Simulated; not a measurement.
# Ag2Sm2, PBE: a self-consistent calculation at fixed positions

Program: an electronic-structure code (development build), plane waves with its own PAW datasets. The cell matches entry 1509544 of the Crystallography Open Database, at 1.048 times its volume per atom.

## Input

Lengths are in Å, energies in eV and positions fractional. Keys for the starting density, mixing and convergence are left out.

```yaml
crystal:
  lattice:
    - [7.46245458, 0.0, 0.0]
    - [0.0, 3.73122729, 0.0]
    - [0.0, 0.0, 3.73122729]
  atoms:
    - { symbol: Ag, position: [0.0, 0.0, 0.0] }
    - { symbol: Ag, position: [0.5, 0.0, 0.0] }
    - { symbol: Sm, position: [0.25, 0.5, 0.5] }
    - { symbol: Sm, position: [0.75, 0.5, 0.5] }
kpoints:
  mp_grid: { grid: [3, 5, 5], shift: [0.5, 0.5, 0.5] }
magnetization:
  spin_polarized: true
scf:
  occupations: { method: fermi_dirac }
hamiltonian:
  pseudopotentials: { kind: paw }
  xc: pbe
basis:
  ecutwfc: 420
```

## Result

- Free energy: -31671.5347 eV per cell, -7917.8837 eV per atom (its zero depends on the PAW datasets)
- Energy extrapolated to zero smearing: -31671.2904 eV per cell
- Valence electrons: 70
- k-points at the start of the run: 12
- Spin: collinear
- Total spin moment of the cell: about 12.1 μB

Electrons near each atom are the smooth valence density's integral over a sphere (radii in Å: Ag 1.40, Sm 1.40). The spheres may overlap, only waves up to 11 Å⁻¹ are summed, and the values aren't ionic charges. The spin moments are the program's own, from other spheres that don't overlap.

| Atom | Electrons | Spin moment, μB |
|---|---|---|
| Ag 1 | 18.08 | 0.05 |
| Ag 2 | 18.08 | 0.05 |
| Sm 3 | 13.75 | 5.73 |
| Sm 4 | 13.75 | 5.73 |

Long-wave Fourier components of the smooth valence density, as its integral over the cell times exp(-iG·r), in electrons:

| h k l | d, Å | Re | Im |
|---|---|---|---|
| 0 0 1 | 3.731 | 8.06 | 0.00 |
| 0 1 0 | 3.731 | 8.06 | 0.00 |
| 2 0 0 | 3.731 | 8.05 | 0.00 |
| 0 1 1 | 2.638 | 38.0 | 0.00 |
| 0 1 -1 | 2.638 | 38.0 | 0.00 |
| 2 0 1 | 2.638 | 38.0 | 0.00 |
| 2 0 -1 | 2.638 | 38.0 | 0.00 |
| 2 1 0 | 2.638 | 38.0 | 0.00 |
| 2 -1 0 | 2.638 | 38.0 | 0.00 |
| 2 1 1 | 2.154 | 6.33 | 0.00 |
| 2 1 -1 | 2.154 | 6.33 | 0.00 |
| 2 -1 1 | 2.154 | 6.33 | 0.00 |
| 2 -1 -1 | 2.154 | 6.33 | 0.00 |
| 0 0 2 | 1.866 | 24.2 | 0.00 |

This state isn't known to be the ground state. An open f shell has many self-consistent states, and a run often ends in a higher one.
